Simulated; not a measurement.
# Cr2Ho2O8, a composed functional: a self-consistent calculation at fixed positions

Program: an electronic-structure code (development build), plane waves with its own PAW datasets. The cell matches entry 1528417 of the Crystallography Open Database, at 1.000 times its volume per atom.

## Input

Lengths are in Å, energies in eV and positions fractional. Keys for the starting density, mixing and convergence are left out.

```yaml
crystal:
  lattice:
    - [-2.50049514, 2.50049514, 5.63240066]
    - [2.50049514, -2.50049514, 5.63240066]
    - [2.50049514, 2.50049514, -5.63240066]
  atoms:
    - { symbol: Cr, position: [0.375, 0.125, 0.25] }
    - { symbol: Cr, position: [0.625, 0.875, 0.75] }
    - { symbol: Ho, position: [0.875, 0.625, 0.25] }
    - { symbol: Ho, position: [0.125, 0.375, 0.75] }
    - { symbol: O, position: [0.2091, 0.3437, 0.1494] }
    - { symbol: O, position: [0.8437, 0.1943, 0.1346] }
    - { symbol: O, position: [0.6943, 0.0597, 0.3506] }
    - { symbol: O, position: [0.5597, 0.7091, 0.3654] }
    - { symbol: O, position: [0.7909, 0.6563, 0.8506] }
    - { symbol: O, position: [0.1563, 0.8057, 0.8654] }
    - { symbol: O, position: [0.3057, 0.9403, 0.6494] }
    - { symbol: O, position: [0.4403, 0.2909, 0.6346] }
kpoints:
  mp_grid: { grid: [4, 4, 5], shift: [0.5, 0.5, 0.5] }
magnetization:
  spin_polarized: false
scf:
  occupations: { method: fermi_dirac }
  lower_state_search: "off"
hamiltonian:
  pseudopotentials: { kind: paw }
  xc:
    exchange: { pbe: { weight: 1.0, kappa: 0.894, mu: 0.1963 } }
    correlation: pbesol
basis:
  ecutwfc: 420
```

## Result

- Free energy: -33902.7039 eV per cell, -2825.2253 eV per atom (its zero depends on the PAW datasets)
- Energy extrapolated to zero smearing: -33901.9735 eV per cell
- Valence electrons: 118
- k-points at the start of the run: 40
- Spin: not polarised

Electrons near each atom are the smooth valence density's integral over a sphere (radii in Å: Cr 1.40, Ho 1.40, O 0.95). The spheres may overlap, only waves up to 11 Å⁻¹ are summed, and the values aren't ionic charges.

| Atom | Electrons |
|---|---|
| Cr 1 | 16.82 |
| Cr 2 | 16.82 |
| Ho 3 | 18.95 |
| Ho 4 | 18.95 |
| O 5 | 5.77 |
| O 6 | 5.77 |
| O 7 | 5.77 |
| O 8 | 5.77 |
| O 9 | 5.77 |
| O 10 | 5.77 |
| O 11 | 5.77 |
| O 12 | 5.77 |

Long-wave Fourier components of the smooth valence density, as its integral over the cell times exp(-iG·r), in electrons:

| h k l | d, Å | Re | Im |
|---|---|---|---|
| 0 1 0 | 4.571 | -2.82 | 0.00 |
| 0 1 -1 | 4.571 | -2.82 | 0.00 |
| 1 0 0 | 4.571 | 2.82 | 0.00 |
| 1 0 -1 | 4.571 | -2.82 | 0.00 |
| 1 2 -2 | 3.003 | 2.13 | 0.00 |
| 1 2 -1 | 3.003 | -2.13 | 0.00 |
| 2 1 -2 | 3.003 | -2.13 | 0.00 |
| 2 1 -1 | 3.003 | -2.13 | 0.00 |
| 0 2 -1 | 2.995 | 46.0 | 0.00 |
| 1 1 0 | 2.995 | -46.0 | 0.00 |
| 1 1 -2 | 2.995 | 46.0 | 0.00 |
| 2 0 -1 | 2.995 | -46.0 | 0.00 |
| 2 2 -2 | 2.816 | -31.7 | 0.00 |
| 1 -1 1 | 2.501 | -21.0 | 0.00 |

This state isn't known to be the ground state.
